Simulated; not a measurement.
# CdMgC2O6, PBE: a self-consistent calculation at fixed positions

Program: an electronic-structure code (development build), plane waves with its own PAW datasets. The cell is a slab in vacuum. It was generated, and needn't be a real material.

## Input

Lengths are in Å, energies in eV and positions fractional. Keys for the starting density, mixing and convergence are left out.

```yaml
crystal:
  lattice:
    - [4.986064, 0.0, 0.0]
    - [0.017376, 6.043862, 0.0]
    - [0.0, 0.0, 14.413776]
  atoms:
    - { symbol: Cd, position: [0.612247, 0.217345, 0.193058] }
    - { symbol: Mg, position: [0.139642, 0.70759, 0.182975] }
    - { symbol: C, position: [0.151478, 0.343596, 0.059066] }
    - { symbol: C, position: [0.636038, 0.796769, 0.067083] }
    - { symbol: O, position: [0.388178, 0.439688, 0.209512] }
    - { symbol: O, position: [0.636087, 0.223516, 0.067894] }
    - { symbol: O, position: [0.872356, 0.43365, 0.206488] }
    - { symbol: O, position: [0.917653, 0.031023, 0.175299] }
    - { symbol: O, position: [0.145927, 0.900287, 0.057922] }
    - { symbol: O, position: [0.293173, 0.026413, 0.171679] }
kpoints:
  mp_grid: { grid: [4, 3, 1], shift: [0.0, 0.5, 0.0] }
magnetization:
  spin_polarized: false
scf:
  occupations: { method: cold, width: 0.1637 }
  lower_state_search: "off"
hamiltonian:
  pseudopotentials: { kind: paw }
  xc: pbe
basis:
  ecutwfc: 420
```

## Result

- Free energy: -14050.3816 eV per cell, -1405.0382 eV per atom (its zero depends on the PAW datasets)
- Energy extrapolated to zero smearing: -14050.3748 eV per cell
- Valence electrons: 74
- k-points at the start of the run: 7
- Spin: not polarised

Electrons near each atom are the smooth valence density's integral over a sphere (radii in Å: Cd 1.40, Mg 1.40, C 1.06, O 0.95). The spheres may overlap, only waves up to 11 Å⁻¹ are summed, and the values aren't ionic charges.

| Atom | Electrons |
|---|---|
| Cd 1 | 20.52 |
| Mg 2 | 9.16 |
| C 3 | 2.72 |
| C 4 | 2.76 |
| O 5 | 5.62 |
| O 6 | 5.44 |
| O 7 | 5.52 |
| O 8 | 5.48 |
| O 9 | 5.24 |
| O 10 | 5.45 |

Long-wave Fourier components of the smooth valence density, as its integral over the cell times exp(-iG·r), in electrons:

| h k l | d, Å | Re | Im |
|---|---|---|---|
| 0 0 1 | 14.414 | 37.5 | -56.7 |
| 0 0 2 | 7.207 | -23.3 | -47.0 |
| 0 1 0 | 6.044 | 6.42 | -17.1 |
| 0 1 1 | 5.574 | -8.17 | -8.72 |
| 0 1 -1 | 5.574 | 22.0 | -3.67 |
| 1 0 0 | 4.986 | -5.08 | 2.07 |
| 0 0 3 | 4.805 | -34.6 | 4.04 |
| 1 0 1 | 4.712 | 1.46 | 4.59 |
| 1 0 -1 | 4.712 | -3.94 | -5.23 |
| 0 1 2 | 4.631 | -4.87 | 3.33 |
| 0 1 -2 | 4.631 | 14.4 | 17.6 |
| 1 0 2 | 4.100 | 4.87 | -0.96 |
| 1 0 -2 | 4.100 | 3.49 | -5.82 |
| 1 1 0 | 3.852 | 18.0 | 17.8 |

This state isn't known to be the ground state.
